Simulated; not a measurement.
# Co3NiHf2, r2SCAN: a self-consistent calculation at fixed positions

Program: an electronic-structure code (development build), plane waves with its own PAW datasets. The cell is a crystal's, with a point defect. It was generated, and needn't be a real material.

## Input

Lengths are in Å, energies in eV and positions fractional. Keys for the starting density, mixing and convergence are left out.

```yaml
crystal:
  lattice:
    - [0.022877, 3.486829, 3.41746]
    - [3.574188, 0.053445, 3.386893]
    - [3.63749, 3.519564, -0.009858]
  atoms:
    - { symbol: Co, position: [0.631044, 0.631174, 0.624967] }
    - { symbol: Ni, position: [0.127952, 0.622537, 0.624218] }
    - { symbol: Co, position: [0.618147, 0.650828, 0.129899] }
    - { symbol: Co, position: [0.636015, 0.146153, 0.595756] }
    - { symbol: Hf, position: [0.992639, 0.030952, 0.997623] }
    - { symbol: Hf, position: [0.221348, 0.284213, 0.245933] }
kpoints:
  mp_grid: { grid: [5, 5, 5], shift: [0.5, 0.5, 0.5] }
magnetization:
  spin_polarized: false
scf:
  occupations: { method: fermi_dirac, width: 0.0396 }
  lower_state_search: "off"
hamiltonian:
  pseudopotentials: { kind: paw }
  xc: r2scan
basis:
  ecutwfc: 500
```

## Result

- Free energy: -52707.0447 eV per cell, -8784.5074 eV per atom (its zero depends on the PAW datasets)
- Energy extrapolated to zero smearing: -52707.0204 eV per cell
- Valence electrons: 121
- k-points at the start of the run: 63
- Spin: not polarised

Electrons near each atom are the smooth valence density's integral over a sphere (radii in Å: Co 1.39, Ni 1.38, Hf 1.40). The spheres may overlap, only waves up to 11 Å⁻¹ are summed, and the values aren't ionic charges.

| Atom | Electrons |
|---|---|
| Co 1 | 16.98 |
| Ni 2 | 18.00 |
| Co 3 | 16.98 |
| Co 4 | 17.00 |
| Hf 5 | 23.94 |
| Hf 6 | 23.97 |

Long-wave Fourier components of the smooth valence density, as its integral over the cell times exp(-iG·r), in electrons:

| h k l | d, Å | Re | Im |
|---|---|---|---|
| 0 0 1 | 4.069 | -2.06 | -1.55 |
| 1 1 1 | 4.054 | -1.35 | -2.27 |
| 1 0 0 | 4.021 | 5.00 | 0.84 |
| 0 1 0 | 3.974 | -4.74 | -2.41 |
| 0 1 1 | 3.593 | 1.75 | -1.08 |
| 1 0 1 | 3.476 | 1.43 | -1.62 |
| 1 1 0 | 3.407 | -0.08 | -1.26 |
| 1 1 2 | 2.529 | 31.5 | 3.35 |
| 1 0 -1 | 2.487 | 28.6 | -1.02 |
| 1 -1 0 | 2.468 | 27.1 | 11.3 |
| 1 2 1 | 2.458 | 29.2 | -8.37 |
| 2 1 1 | 2.441 | 28.3 | 0.54 |
| 0 1 -1 | 2.425 | 30.3 | -1.93 |
| 0 1 2 | 2.170 | 33.8 | 22.7 |

This state isn't known to be the ground state.
